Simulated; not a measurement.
# Mo12P4, a composed functional: a self-consistent calculation at fixed positions

Program: an electronic-structure code (development build), plane waves with its own PAW datasets. The cell matches entry 4333614 of the Crystallography Open Database, at 1.028 times its volume per atom.

## Input

Lengths are in Å, energies in eV and positions fractional. Keys for the starting density, mixing and convergence are left out.

```yaml
crystal:
  lattice:
    - [0.0, 0.0, 4.869343]
    - [4.941658, -4.941658, 2.434672]
    - [4.941658, 4.941658, -2.434672]
  atoms:
    - { symbol: Mo, position: [0.35878, 0.0, 0.18512] }
    - { symbol: Mo, position: [0.64122, 0.18512, 0.0] }
    - { symbol: Mo, position: [0.17366, 0.0, 0.81488] }
    - { symbol: Mo, position: [0.82634, 0.81488, 0.0] }
    - { symbol: Mo, position: [0.56511, 0.0, 0.59748] }
    - { symbol: Mo, position: [0.43489, 0.59748, 0.0] }
    - { symbol: Mo, position: [0.96763, 0.0, 0.40252] }
    - { symbol: Mo, position: [0.03237, 0.40252, 0.0] }
    - { symbol: Mo, position: [0.5, 0.355, 0.355] }
    - { symbol: Mo, position: [0.145, 0.355, 0.645] }
    - { symbol: Mo, position: [0.5, 0.645, 0.645] }
    - { symbol: Mo, position: [0.855, 0.645, 0.355] }
    - { symbol: P, position: [0.0, 0.29134, 0.29134] }
    - { symbol: P, position: [0.70866, 0.29134, 0.70866] }
    - { symbol: P, position: [0.0, 0.70866, 0.70866] }
    - { symbol: P, position: [0.29134, 0.70866, 0.29134] }
kpoints:
  mp_grid: { grid: [4, 3, 3], shift: [0.0, 0.5, 0.5] }
magnetization:
  spin_polarized: false
scf:
  occupations: { method: fermi_dirac }
  lower_state_search: "off"
hamiltonian:
  pseudopotentials: { kind: paw }
  xc: { exchange: { rpw86: 0.2, slater: 0.8 }, correlation: pbesol }
basis:
  ecutwfc: 420
```

## Result

- Free energy: -61037.8655 eV per cell, -3814.8666 eV per atom (its zero depends on the PAW datasets)
- Energy extrapolated to zero smearing: -61037.6719 eV per cell
- Valence electrons: 188
- k-points at the start of the run: 14
- Spin: not polarised

Electrons near each atom are the smooth valence density's integral over a sphere (radii in Å: Mo 1.40, P 1.39). The spheres may overlap, only waves up to 11 Å⁻¹ are summed, and the values aren't ionic charges.

| Atom | Electrons |
|---|---|
| Mo 1 | 12.79 |
| Mo 2 | 12.79 |
| Mo 3 | 12.79 |
| Mo 4 | 12.79 |
| Mo 5 | 12.83 |
| Mo 6 | 12.83 |
| Mo 7 | 12.83 |
| Mo 8 | 12.83 |
| Mo 9 | 12.85 |
| Mo 10 | 12.85 |
| Mo 11 | 12.85 |
| Mo 12 | 12.85 |
| P 13 | 5.33 |
| P 14 | 5.33 |
| P 15 | 5.32 |
| P 16 | 5.33 |

Long-wave Fourier components of the smooth valence density, as its integral over the cell times exp(-iG·r), in electrons:

| h k l | d, Å | Re | Im |
|---|---|---|---|
| 0 0 1 | 6.989 | 4.54 | 0.00 |
| 0 1 0 | 6.989 | 4.54 | 0.00 |
| 0 1 1 | 4.942 | -1.14 | 0.00 |
| 0 1 -1 | 4.942 | -1.14 | 0.00 |
| 1 0 0 | 4.368 | -5.79 | 0.00 |
| 1 0 -1 | 4.368 | -5.79 | 0.00 |
| 1 1 0 | 4.368 | -5.79 | 0.00 |
| 1 1 -1 | 4.368 | -5.80 | 0.00 |
| 0 0 2 | 3.494 | 12.5 | 0.00 |
| 0 2 0 | 3.494 | 12.5 | 0.00 |
| 1 0 -2 | 3.273 | 7.82 | -1.50 |
| 1 1 1 | 3.273 | 7.82 | -1.50 |
| 1 1 -2 | 3.273 | 7.82 | -1.50 |
| 1 2 0 | 3.273 | 7.82 | 1.50 |

This state isn't known to be the ground state.
